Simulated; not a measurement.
# Zn5YO6CoReSr2, PBE: a self-consistent calculation at fixed positions

Program: an electronic-structure code (development build), plane waves with its own PAW datasets. The cell is a stack of two films. It was generated, and needn't be a real material.

## Input

Lengths are in Å, energies in eV and positions fractional. Keys for the starting density, mixing and convergence are left out.

```yaml
crystal:
  lattice:
    - [5.540433, -0.007726, 0.028036]
    - [2.748237, 4.766578, 0.014887]
    - [0.051005, 0.001991, 9.984529]
  atoms:
    - { symbol: Zn, position: [0.509857, 0.130253, 0.105097] }
    - { symbol: Zn, position: [0.502192, 0.64141, 0.1056] }
    - { symbol: Zn, position: [0.006915, 0.146815, 0.102441] }
    - { symbol: Zn, position: [0.339379, 0.971769, 0.310278] }
    - { symbol: Zn, position: [0.670704, 0.30841, 0.307604] }
    - { symbol: "Y", position: [0.010034, 0.633259, 0.308955] }
    - { symbol: O, position: [0.923825, 0.534183, 0.564172] }
    - { symbol: O, position: [0.24108, 0.433616, 0.805355] }
    - { symbol: O, position: [0.197753, 0.947647, 0.771531] }
    - { symbol: O, position: [0.89878, 0.025053, 0.535801] }
    - { symbol: Co, position: [0.396286, 0.063403, 0.923396] }
    - { symbol: Re, position: [0.066523, 0.745836, 0.667627] }
    - { symbol: Sr, position: [0.409177, 0.069447, 0.543665] }
    - { symbol: Sr, position: [0.722353, 0.41084, 0.793081] }
    - { symbol: O, position: [0.382977, 0.576454, 0.550997] }
    - { symbol: O, position: [0.743505, 0.889229, 0.791549] }
kpoints:
  mp_grid: { grid: [4, 4, 2], shift: [0.0, 0.0, 0.5] }
magnetization:
  spin_polarized: false
scf:
  occupations: { method: fermi_dirac, width: 0.0246 }
  lower_state_search: "off"
hamiltonian:
  pseudopotentials: { kind: paw }
  xc: pbe
basis:
  ecutwfc: 420
```

## Result

- Free energy: -46932.0157 eV per cell, -2933.2510 eV per atom (its zero depends on the PAW datasets)
- Energy extrapolated to zero smearing: -46932.0072 eV per cell
- Valence electrons: 159
- k-points at the start of the run: 16
- Spin: not polarised

Electrons near each atom are the smooth valence density's integral over a sphere (radii in Å: Zn 1.40, Y 1.40, O 0.95, Co 1.39, Re 1.40, Sr 1.40). The spheres may overlap, only waves up to 11 Å⁻¹ are summed, and the values aren't ionic charges.

| Atom | Electrons |
|---|---|
| Zn 1 | 11.69 |
| Zn 2 | 11.21 |
| Zn 3 | 11.21 |
| Zn 4 | 11.37 |
| Zn 5 | 11.16 |
| Y 6 | 8.69 |
| O 7 | 5.63 |
| O 8 | 5.61 |
| O 9 | 5.67 |
| O 10 | 5.66 |
| Co 11 | 16.70 |
| Re 12 | 14.44 |
| Sr 13 | 8.14 |
| Sr 14 | 7.99 |
| O 15 | 5.64 |
| O 16 | 5.63 |

Long-wave Fourier components of the smooth valence density, as its integral over the cell times exp(-iG·r), in electrons:

| h k l | d, Å | Re | Im |
|---|---|---|---|
| 0 0 1 | 9.984 | 4.39 | 1.62 |
| 0 0 2 | 4.992 | -11.5 | -10.3 |
| 1 0 0 | 4.803 | -14.5 | -13.4 |
| 1 1 0 | 4.779 | -3.24 | -3.06 |
| 0 1 0 | 4.770 | 21.3 | -5.02 |
| 1 0 1 | 4.343 | -14.2 | 9.61 |
| 1 1 1 | 4.325 | -22.8 | -21.6 |
| 1 0 -1 | 4.314 | -28.2 | -16.0 |
| 0 1 1 | 4.305 | 0.61 | -16.9 |
| 0 1 -1 | 4.304 | 26.7 | -14.9 |
| 1 1 -1 | 4.295 | 4.30 | -7.21 |
| 1 0 2 | 3.476 | -8.29 | -13.8 |
| 1 1 2 | 3.467 | -7.75 | -20.6 |
| 0 1 2 | 3.450 | 17.5 | -2.84 |

This state isn't known to be the ground state.
